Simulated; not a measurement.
# K2P2Mn2, PBE: a self-consistent calculation at fixed positions

Program: an electronic-structure code (development build), plane waves with its own PAW datasets. The cell matches entry 1521902 of the Crystallography Open Database, at 1.000 times its volume per atom.

## Input

Lengths are in Å, energies in eV and positions fractional. Keys for the starting density, mixing and convergence are left out.

```yaml
crystal:
  lattice:
    - [4.235118, 0.0, 0.0]
    - [0.0, 4.235118, 0.0]
    - [0.0, 0.0, 7.617252]
  atoms:
    - { symbol: K, position: [0.0, 0.5, 0.644] }
    - { symbol: K, position: [0.5, 0.0, 0.356] }
    - { symbol: P, position: [0.0, 0.5, 0.182] }
    - { symbol: P, position: [0.5, 0.0, 0.818] }
    - { symbol: Mn, position: [0.0, 0.0, 0.0] }
    - { symbol: Mn, position: [0.5, 0.5, 0.0] }
kpoints:
  mp_grid: { grid: [4, 4, 3], shift: [0.0, 0.0, 0.0] }
magnetization:
  spin_polarized: false
scf:
  occupations: { method: gaussian, width: 0.0943 }
  lower_state_search: "off"
hamiltonian:
  pseudopotentials: { kind: paw }
  xc: pbe
basis:
  ecutwfc: 420
```

## Result

- Free energy: -12384.6987 eV per cell, -2064.1164 eV per atom (its zero depends on the PAW datasets)
- Energy extrapolated to zero smearing: -12384.6674 eV per cell
- Valence electrons: 58
- k-points at the start of the run: 12
- Spin: not polarised

Electrons near each atom are the smooth valence density's integral over a sphere (radii in Å: K 1.40, P 1.39, Mn 1.40). The spheres may overlap, only waves up to 11 Å⁻¹ are summed, and the values aren't ionic charges.

| Atom | Electrons |
|---|---|
| K 1 | 7.88 |
| K 2 | 7.88 |
| P 3 | 4.47 |
| P 4 | 4.47 |
| Mn 5 | 14.30 |
| Mn 6 | 14.30 |

Long-wave Fourier components of the smooth valence density, as its integral over the cell times exp(-iG·r), in electrons:

| h k l | d, Å | Re | Im |
|---|---|---|---|
| 0 0 1 | 7.617 | 22.0 | 0.00 |
| 0 0 2 | 3.809 | 16.8 | 0.00 |
| 0 1 1 | 3.701 | 0.00 | -4.55 |
| 0 1 -1 | 3.701 | 0.00 | 4.55 |
| 1 0 1 | 3.701 | 0.00 | 4.55 |
| 1 0 -1 | 3.701 | 0.00 | -4.55 |
| 1 1 0 | 2.995 | 7.03 | 0.00 |
| 1 -1 0 | 2.995 | 7.03 | 0.00 |
| 0 1 2 | 2.832 | 0.00 | 11.5 |
| 0 1 -2 | 2.832 | 0.00 | -11.5 |
| 1 0 2 | 2.832 | 0.00 | -11.5 |
| 1 0 -2 | 2.832 | 0.00 | 11.5 |
| 1 1 1 | 2.787 | 24.5 | 0.00 |
| 1 1 -1 | 2.787 | 24.5 | 0.00 |

This state isn't known to be the ground state.
